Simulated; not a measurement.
# YGe4Rh4, r2SCAN: a self-consistent calculation at fixed positions

Program: an electronic-structure code (development build), plane waves with its own PAW datasets. The cell is a crystal's, with a point defect. It was generated, and needn't be a real material.

## Input

Lengths are in Å, energies in eV and positions fractional. Keys for the starting density, mixing and convergence are left out.

```yaml
crystal:
  lattice:
    - [0.065224, 8.189309, 0.007499]
    - [4.132933, 0.032612, 0.010082]
    - [2.070232, 2.05897, -5.204698]
  atoms:
    - { symbol: "Y", position: [0.474878, 0.950181, 0.97771] }
    - { symbol: Ge, position: [0.183555, 0.403011, 0.245857] }
    - { symbol: Ge, position: [0.698487, 0.347897, 0.25619] }
    - { symbol: Ge, position: [0.294395, 0.607663, 0.771716] }
    - { symbol: Ge, position: [0.817758, 0.628659, 0.709439] }
    - { symbol: Rh, position: [0.351548, 0.231931, 0.54283] }
    - { symbol: Rh, position: [0.84453, 0.238982, 0.51248] }
    - { symbol: Rh, position: [0.159665, 0.784426, 0.514968] }
    - { symbol: Rh, position: [0.618592, 0.734761, 0.574295] }
kpoints:
  mp_grid: { grid: [3, 5, 4], shift: [0.0, 0.5, 0.0] }
magnetization:
  spin_polarized: false
scf:
  occupations: { method: fermi_dirac, width: 0.0404 }
  lower_state_search: "off"
hamiltonian:
  pseudopotentials: { kind: paw }
  xc: r2scan
basis:
  ecutwfc: 500
```

## Result

- Free energy: -46734.1295 eV per cell, -5192.6811 eV per atom (its zero depends on the PAW datasets)
- Energy extrapolated to zero smearing: -46734.1160 eV per cell
- Valence electrons: 135
- k-points at the start of the run: 31
- Spin: not polarised

Electrons near each atom are the smooth valence density's integral over a sphere (radii in Å: Y 1.40, Ge 1.40, Rh 1.40). The spheres may overlap, only waves up to 11 Å⁻¹ are summed, and the values aren't ionic charges.

| Atom | Electrons |
|---|---|
| Y 1 | 8.83 |
| Ge 2 | 13.21 |
| Ge 3 | 13.21 |
| Ge 4 | 13.87 |
| Ge 5 | 13.92 |
| Rh 6 | 16.51 |
| Rh 7 | 16.70 |
| Rh 8 | 16.65 |
| Rh 9 | 16.84 |

Long-wave Fourier components of the smooth valence density, as its integral over the cell times exp(-iG·r), in electrons:

| h k l | d, Å | Re | Im |
|---|---|---|---|
| 1 0 0 | 7.626 | -10.1 | -3.94 |
| 1 0 1 | 5.294 | -7.07 | -10.2 |
| 0 0 1 | 5.212 | -49.1 | 13.6 |
| 0 1 0 | 3.848 | -21.1 | 1.43 |
| 0 1 1 | 3.835 | -29.2 | 2.93 |
| 2 0 0 | 3.813 | -38.9 | 1.18 |
| 2 0 1 | 3.808 | -6.16 | -0.46 |
| 1 0 -1 | 3.718 | -6.00 | 2.18 |
| 1 1 1 | 3.652 | -4.57 | -3.45 |
| 1 -1 0 | 3.613 | -10.8 | 1.49 |
| 1 1 0 | 3.282 | -1.38 | -3.01 |
| 1 -1 -1 | 3.238 | -5.52 | -0.78 |
| 2 1 1 | 2.932 | 3.38 | 11.0 |
| 2 -1 0 | 2.886 | 1.49 | -2.63 |

This state isn't known to be the ground state.
